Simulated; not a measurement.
# Rb2Al2F8, PBE: a self-consistent calculation at fixed positions

Program: an electronic-structure code (development build), plane waves with its own PAW datasets. The cell is strained, with displaced atoms. It was generated, and needn't be a real material.

## Input

Lengths are in Å, energies in eV and positions fractional. Keys for the starting density, mixing and convergence are left out.

```yaml
crystal:
  lattice:
    - [5.219774, -0.002474, -0.114257]
    - [-0.002474, 5.202106, -0.007714]
    - [-0.139915, -0.009447, 6.286688]
  atoms:
    - { symbol: Rb, position: [0.967809, 0.510974, 0.50343] }
    - { symbol: Rb, position: [0.501431, 0.030689, 0.533297] }
    - { symbol: Al, position: [0.014554, 0.004414, 0.986533] }
    - { symbol: Al, position: [0.44211, 0.49621, 0.017369] }
    - { symbol: F, position: [0.258521, 0.232317, 0.00668] }
    - { symbol: F, position: [0.813525, 0.270249, 0.992828] }
    - { symbol: F, position: [0.773109, 0.753003, 0.992016] }
    - { symbol: F, position: [0.22006, 0.701221, 0.974805] }
    - { symbol: F, position: [0.014704, 0.033559, 0.280962] }
    - { symbol: F, position: [0.505762, 0.492579, 0.666555] }
    - { symbol: F, position: [0.00171, 0.001787, 0.717147] }
    - { symbol: F, position: [0.502389, 0.497618, 0.250489] }
kpoints:
  mp_grid: { grid: [4, 4, 3], shift: [0.5, 0.0, 0.0] }
magnetization:
  spin_polarized: false
scf:
  occupations: { method: fermi_dirac }
  lower_state_search: "off"
hamiltonian:
  pseudopotentials: { kind: paw }
  xc: pbe
basis:
  ecutwfc: 420
```

## Result

- Free energy: -14090.9283 eV per cell, -1174.2440 eV per atom (its zero depends on the PAW datasets)
- Energy extrapolated to zero smearing: -14090.9283 eV per cell
- Valence electrons: 80
- k-points at the start of the run: 24
- Spin: not polarised

Electrons near each atom are the smooth valence density's integral over a sphere (radii in Å: Rb 1.40, Al 1.40, F 0.96). The spheres may overlap, only waves up to 11 Å⁻¹ are summed, and the values aren't ionic charges.

| Atom | Electrons |
|---|---|
| Rb 1 | 7.47 |
| Rb 2 | 7.48 |
| Al 3 | 5.15 |
| Al 4 | 6.21 |
| F 5 | 6.89 |
| F 6 | 6.79 |
| F 7 | 6.77 |
| F 8 | 6.87 |
| F 9 | 6.74 |
| F 10 | 6.69 |
| F 11 | 6.80 |
| F 12 | 6.88 |

Long-wave Fourier components of the smooth valence density, as its integral over the cell times exp(-iG·r), in electrons:

| h k l | d, Å | Re | Im |
|---|---|---|---|
| 0 0 1 | 6.282 | 9.88 | 2.13 |
| 1 0 0 | 5.216 | 4.39 | 0.14 |
| 0 1 0 | 5.202 | -2.18 | -2.98 |
| 1 0 -1 | 4.103 | 5.48 | -2.09 |
| 0 1 -1 | 4.013 | 1.16 | -1.04 |
| 0 1 1 | 4.001 | -2.97 | 2.51 |
| 1 0 1 | 3.929 | 4.31 | -1.44 |
| 1 -1 0 | 3.685 | 15.7 | -1.43 |
| 1 1 0 | 3.681 | 13.7 | -0.85 |
| 1 1 -1 | 3.223 | 5.40 | 1.22 |
| 1 -1 -1 | 3.220 | 3.82 | 5.85 |
| 0 0 2 | 3.141 | 12.6 | -4.76 |
| 1 -1 1 | 3.139 | 5.42 | -0.01 |
| 1 1 1 | 3.131 | 0.92 | 0.03 |

This state isn't known to be the ground state.
